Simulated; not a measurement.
# Na6P2, PBE: a self-consistent calculation at fixed positions

Program: an electronic-structure code (development build), plane waves with its own PAW datasets. The cell matches entry 2207375 of the Crystallography Open Database, at 0.994 times its volume per atom.

## Input

Lengths are in Å, energies in eV and positions fractional. Keys for the starting density, mixing and convergence are left out.

```yaml
crystal:
  lattice:
    - [2.470442, 4.278926, 0.0]
    - [-2.470442, 4.278926, 0.0]
    - [0.0, 0.0, 8.769091]
  atoms:
    - { symbol: Na, position: [0.0, 0.0, 0.25] }
    - { symbol: Na, position: [0.0, 0.0, 0.75] }
    - { symbol: Na, position: [0.3333, 0.3334, 0.58062] }
    - { symbol: Na, position: [0.6666, 0.6667, 0.08062] }
    - { symbol: Na, position: [0.3333, 0.3334, 0.91938] }
    - { symbol: Na, position: [0.6667, 0.6667, 0.41938] }
    - { symbol: P, position: [0.3333, 0.3334, 0.25] }
    - { symbol: P, position: [0.6666, 0.6667, 0.75] }
kpoints:
  mp_grid: { grid: [4, 4, 2], shift: [0.0, 0.0, 0.0] }
magnetization:
  spin_polarized: false
scf:
  occupations: { method: fermi_dirac }
  lower_state_search: "off"
hamiltonian:
  pseudopotentials: { kind: paw }
  xc: pbe
basis:
  ecutwfc: 420
```

## Result

- Free energy: -10432.6618 eV per cell, -1304.0827 eV per atom (its zero depends on the PAW datasets)
- Energy extrapolated to zero smearing: -10432.6557 eV per cell
- Valence electrons: 64
- k-points at the start of the run: 20
- Spin: not polarised

Electrons near each atom are the smooth valence density's integral over a sphere (radii in Å: Na 1.40, P 1.39). The spheres may overlap, only waves up to 11 Å⁻¹ are summed, and the values aren't ionic charges.

| Atom | Electrons |
|---|---|
| Na 1 | 8.35 |
| Na 2 | 8.35 |
| Na 3 | 8.29 |
| Na 4 | 8.29 |
| Na 5 | 8.29 |
| Na 6 | 8.29 |
| P 7 | 4.32 |
| P 8 | 4.32 |

Long-wave Fourier components of the smooth valence density, as its integral over the cell times exp(-iG·r), in electrons:

| h k l | d, Å | Re | Im |
|---|---|---|---|
| 0 0 2 | 4.385 | -5.99 | 0.00 |
| 0 1 0 | 4.279 | -3.36 | 0.01 |
| 1 0 0 | 4.279 | -3.35 | 0.00 |
| 1 1 0 | 4.279 | -3.35 | 0.00 |
| 0 1 1 | 3.845 | 7.21 | 0.00 |
| 0 1 -1 | 3.845 | -7.21 | 0.00 |
| 1 0 1 | 3.845 | 7.20 | 0.00 |
| 1 0 -1 | 3.845 | -7.21 | 0.00 |
| 1 1 1 | 3.845 | -7.20 | 0.00 |
| 1 1 -1 | 3.845 | 7.21 | 0.00 |
| 0 1 2 | 3.062 | -18.7 | 0.00 |
| 0 1 -2 | 3.062 | -18.7 | 0.00 |
| 1 0 2 | 3.062 | -18.7 | 0.00 |
| 1 0 -2 | 3.062 | -18.7 | 0.00 |

This state isn't known to be the ground state.
